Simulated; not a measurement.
# VAs, PBE: a self-consistent calculation at fixed positions

Program: an electronic-structure code (development build), plane waves with its own PAW datasets. The cell is a known structure type with other elements put in, at an estimated volume. It was generated, and needn't be a real material.

## Input

Lengths are in Å, energies in eV and positions fractional. Keys for the starting density, mixing and convergence are left out.

```yaml
crystal:
  lattice:
    - [0.0, 2.76145478, 2.76145478]
    - [2.76145478, 0.0, 2.76145478]
    - [2.76145478, 2.76145478, 0.0]
  atoms:
    - { symbol: V, position: [0.0, 0.0, 0.0], spin: 2.0 }
    - { symbol: As, position: [0.25, 0.25, 0.25] }
kpoints:
  mp_grid: { grid: [6, 6, 6], shift: [0.0, 0.0, 0.0] }
magnetization:
  spin_polarized: true
scf:
  occupations: { method: gaussian, width: 0.0849 }
hamiltonian:
  pseudopotentials: { kind: paw }
  xc: pbe
basis:
  ecutwfc: 420
```

## Result

- Free energy: -7768.1801 eV per cell, -3884.0901 eV per atom (its zero depends on the PAW datasets)
- Energy extrapolated to zero smearing: -7768.1788 eV per cell
- Valence electrons: 28
- k-points at the start of the run: 16
- Spin: collinear
- Total spin moment of the cell: about 2.0 μB

Electrons near each atom are the smooth valence density's integral over a sphere (radii in Å: V 1.40, As 1.40). The spheres may overlap, only waves up to 11 Å⁻¹ are summed, and the values aren't ionic charges. The spin moments are the program's own, from other spheres that don't overlap.

| Atom | Electrons | Spin moment, μB |
|---|---|---|
| V 1 | 12.26 | 1.72 |
| As 2 | 14.47 | -0.11 |

Long-wave Fourier components of the smooth valence density, as its integral over the cell times exp(-iG·r), in electrons:

| h k l | d, Å | Re | Im |
|---|---|---|---|
| 0 0 1 | 3.189 | 8.66 | -10.5 |
| 0 1 0 | 3.189 | 8.66 | -10.5 |
| 1 0 0 | 3.189 | 8.66 | -10.5 |
| 1 1 1 | 3.189 | 8.66 | 10.5 |
| 0 1 1 | 2.761 | -1.67 | 0.00 |
| 1 0 1 | 2.761 | -1.67 | 0.00 |
| 1 1 0 | 2.761 | -1.67 | 0.00 |
| 0 1 -1 | 1.953 | 12.6 | 0.00 |
| 1 0 -1 | 1.953 | 12.6 | 0.00 |
| 1 1 2 | 1.953 | 12.6 | 0.00 |
| 1 2 1 | 1.953 | 12.6 | 0.00 |
| 1 -1 0 | 1.953 | 12.6 | 0.00 |
| 2 1 1 | 1.953 | 12.6 | 0.00 |
| 0 1 2 | 1.665 | 4.49 | 5.73 |

This state isn't known to be the ground state.
